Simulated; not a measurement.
# Ru3LuB2, r2SCAN: a self-consistent calculation at fixed positions

Program: an electronic-structure code (development build), plane waves with its own PAW datasets. The cell is strained, with displaced atoms. It was generated, and needn't be a real material.

## Input

Lengths are in Å, energies in eV and positions fractional. Keys for the starting density, mixing and convergence are left out.

```yaml
crystal:
  lattice:
    - [2.784082, 4.861164, 0.007308]
    - [-2.798346, 4.869399, 0.022594]
    - [-0.008476, 0.009573, 3.096742]
  atoms:
    - { symbol: Ru, position: [0.503478, 0.505859, 0.504148] }
    - { symbol: Ru, position: [0.520619, 7.9e-05, 0.484592] }
    - { symbol: Ru, position: [0.987582, 0.502272, 0.439378] }
    - { symbol: Lu, position: [0.959788, 0.01419, 0.969065] }
    - { symbol: B, position: [0.321726, 0.328179, 0.979847] }
    - { symbol: B, position: [0.68091, 0.684483, 0.006987] }
kpoints:
  mp_grid: { grid: [4, 4, 6], shift: [0.5, 0.0, 0.5] }
magnetization:
  spin_polarized: false
scf:
  occupations: { method: fermi_dirac }
  lower_state_search: "off"
hamiltonian:
  pseudopotentials: { kind: paw }
  xc: r2scan
basis:
  ecutwfc: 500
```

## Result

- Free energy: -32731.1835 eV per cell, -5455.1973 eV per atom (its zero depends on the PAW datasets)
- Energy extrapolated to zero smearing: -32731.1072 eV per cell
- Valence electrons: 79
- k-points at the start of the run: 48
- Spin: not polarised

Electrons near each atom are the smooth valence density's integral over a sphere (radii in Å: Ru 1.40, Lu 1.40, B 1.15). The spheres may overlap, only waves up to 11 Å⁻¹ are summed, and the values aren't ionic charges.

| Atom | Electrons |
|---|---|
| Ru 1 | 15.23 |
| Ru 2 | 15.45 |
| Ru 3 | 15.49 |
| Lu 4 | 22.86 |
| B 5 | 2.92 |
| B 6 | 3.14 |

Long-wave Fourier components of the smooth valence density, as its integral over the cell times exp(-iG·r), in electrons:

| h k l | d, Å | Re | Im |
|---|---|---|---|
| 1 1 0 | 4.865 | 5.14 | 3.69 |
| 0 1 0 | 4.848 | 6.07 | -1.14 |
| 1 0 0 | 4.836 | 5.58 | 8.33 |
| 0 0 1 | 3.097 | -9.04 | -0.94 |
| 1 2 0 | 2.808 | 9.68 | 3.51 |
| 2 1 0 | 2.801 | 8.00 | 3.67 |
| 1 -1 0 | 2.791 | 8.79 | 6.05 |
| 1 1 1 | 2.620 | 20.8 | 9.61 |
| 0 1 1 | 2.619 | 22.7 | 3.38 |
| 1 0 -1 | 2.610 | 23.1 | 1.63 |
| 1 0 1 | 2.606 | 22.6 | 2.33 |
| 1 1 -1 | 2.605 | 22.2 | -4.67 |
| 0 1 -1 | 2.600 | 21.6 | -6.79 |
| 2 2 0 | 2.433 | 36.3 | 2.96 |

This state isn't known to be the ground state.
